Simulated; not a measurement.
# ClLuO4Bi2, r2SCAN: a self-consistent calculation at fixed positions

Program: an electronic-structure code (development build), plane waves with its own PAW datasets. The cell is strained, with displaced atoms. It was generated, and needn't be a real material.

## Input

Lengths are in Å, energies in eV and positions fractional. Keys for the starting density, mixing and convergence are left out.

```yaml
crystal:
  lattice:
    - [3.756089, -0.006515, 0.062305]
    - [-0.006515, 3.70418, 0.037895]
    - [0.144322, 0.08778, 8.69297]
  atoms:
    - { symbol: Cl, position: [0.002226, 0.02622, 0.508493] }
    - { symbol: Lu, position: [0.994021, 0.013882, 0.003557] }
    - { symbol: O, position: [0.525378, 0.005057, 0.846781] }
    - { symbol: O, position: [0.993599, 0.510665, 0.83366] }
    - { symbol: O, position: [0.50877, 0.008787, 0.153373] }
    - { symbol: O, position: [0.004322, 0.508204, 0.155734] }
    - { symbol: Bi, position: [0.512466, 0.519238, 0.722758] }
    - { symbol: Bi, position: [0.483218, 0.500275, 0.28125] }
kpoints:
  mp_grid: { grid: [5, 5, 2], shift: [0.0, 0.5, 0.0] }
magnetization:
  spin_polarized: false
scf:
  occupations: { method: fermi_dirac, width: 0.0699 }
  lower_state_search: "off"
hamiltonian:
  pseudopotentials: { kind: paw }
  xc: r2scan
basis:
  ecutwfc: 500
```

## Result

- Free energy: -42930.3412 eV per cell, -5366.2926 eV per atom (its zero depends on the PAW datasets)
- Energy extrapolated to zero smearing: -42930.3412 eV per cell
- Valence electrons: 86
- k-points at the start of the run: 26
- Spin: not polarised

Electrons near each atom are the smooth valence density's integral over a sphere (radii in Å: Cl 1.28, Lu 1.40, O 0.95, Bi 1.40). The spheres may overlap, only waves up to 11 Å⁻¹ are summed, and the values aren't ionic charges.

| Atom | Electrons |
|---|---|
| Cl 1 | 6.25 |
| Lu 2 | 23.05 |
| O 3 | 5.82 |
| O 4 | 5.83 |
| O 5 | 5.82 |
| O 6 | 5.82 |
| Bi 7 | 12.97 |
| Bi 8 | 12.86 |

Long-wave Fourier components of the smooth valence density, as its integral over the cell times exp(-iG·r), in electrons:

| h k l | d, Å | Re | Im |
|---|---|---|---|
| 0 0 1 | 8.688 | 24.9 | 0.12 |
| 0 0 2 | 4.344 | -2.59 | -1.28 |
| 1 0 0 | 3.755 | 4.91 | 1.55 |
| 0 1 0 | 3.704 | 4.74 | -1.10 |
| 1 0 1 | 3.489 | 15.2 | 1.41 |
| 0 1 1 | 3.432 | 16.9 | -1.41 |
| 1 0 -1 | 3.405 | 19.5 | 1.47 |
| 0 1 -1 | 3.382 | 19.2 | -0.69 |
| 0 0 3 | 2.896 | 4.09 | -1.77 |
| 1 0 2 | 2.889 | 33.1 | -1.26 |
| 0 1 2 | 2.847 | 34.4 | -4.10 |
| 1 0 -2 | 2.795 | 32.5 | 1.97 |
| 0 1 -2 | 2.790 | 33.7 | -1.74 |
| 1 -1 0 | 2.642 | 15.6 | 3.43 |

This state isn't known to be the ground state.
